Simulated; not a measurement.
# Ni4Y2Si4, PBE: a self-consistent calculation at fixed positions

Program: an electronic-structure code (development build), plane waves with its own PAW datasets. The cell is a known structure type with other elements put in, then strained and with its atoms displaced. It was generated, and needn't be a real material.

## Input

Lengths are in Å, energies in eV and positions fractional. Keys for the starting density, mixing and convergence are left out.

```yaml
crystal:
  lattice:
    - [4.0293, 0.000227, 0.000107]
    - [0.000227, 4.027473, -0.001479]
    - [0.000256, -0.00353, 9.612697]
  atoms:
    - { symbol: Ni, position: [0.728766, 0.237504, 0.005712] }
    - { symbol: Ni, position: [0.28835, 0.773953, 0.995617] }
    - { symbol: Ni, position: [0.246462, 0.257239, 0.617031] }
    - { symbol: Ni, position: [0.749986, 0.760862, 0.375275] }
    - { symbol: "Y", position: [0.269063, 0.259763, 0.255873] }
    - { symbol: "Y", position: [0.779754, 0.730964, 0.753951] }
    - { symbol: Si, position: [0.76419, 0.24303, 0.500354] }
    - { symbol: Si, position: [0.249149, 0.773684, 0.510362] }
    - { symbol: Si, position: [0.264829, 0.259466, 0.863954] }
    - { symbol: Si, position: [0.793829, 0.693453, 0.129142] }
kpoints:
  mp_grid: { grid: [5, 5, 2], shift: [0.5, 0.5, 0.0] }
magnetization:
  spin_polarized: false
scf:
  occupations: { method: fermi_dirac }
  lower_state_search: "off"
hamiltonian:
  pseudopotentials: { kind: paw }
  xc: pbe
basis:
  ecutwfc: 420
```

## Result

- Free energy: -33607.4522 eV per cell, -3360.7452 eV per atom (its zero depends on the PAW datasets)
- Energy extrapolated to zero smearing: -33607.3697 eV per cell
- Valence electrons: 110
- k-points at the start of the run: 26
- Spin: not polarised

Electrons near each atom are the smooth valence density's integral over a sphere (radii in Å: Ni 1.38, Y 1.40, Si 1.40). The spheres may overlap, only waves up to 11 Å⁻¹ are summed, and the values aren't ionic charges.

| Atom | Electrons |
|---|---|
| Ni 1 | 17.88 |
| Ni 2 | 17.83 |
| Ni 3 | 18.24 |
| Ni 4 | 18.03 |
| Y 5 | 8.87 |
| Y 6 | 8.93 |
| Si 7 | 3.62 |
| Si 8 | 3.65 |
| Si 9 | 3.57 |
| Si 10 | 3.63 |

Long-wave Fourier components of the smooth valence density, as its integral over the cell times exp(-iG·r), in electrons:

| h k l | d, Å | Re | Im |
|---|---|---|---|
| 0 0 1 | 9.613 | 7.18 | -0.41 |
| 0 0 2 | 4.806 | 22.2 | 0.44 |
| 1 0 0 | 4.029 | -4.33 | 0.16 |
| 0 1 0 | 4.027 | 2.13 | -0.33 |
| 1 0 1 | 3.716 | 5.61 | 2.94 |
| 1 0 -1 | 3.716 | -17.0 | -0.52 |
| 0 1 -1 | 3.716 | -6.68 | 1.95 |
| 0 1 1 | 3.714 | 11.3 | -0.35 |
| 0 0 3 | 3.204 | 41.8 | 1.07 |
| 0 1 -2 | 3.088 | 31.1 | -3.23 |
| 1 0 2 | 3.088 | -29.0 | -1.74 |
| 1 0 -2 | 3.088 | 18.2 | -0.12 |
| 0 1 2 | 3.086 | -22.4 | 0.55 |
| 1 1 0 | 2.849 | -10.9 | 0.02 |

This state isn't known to be the ground state.
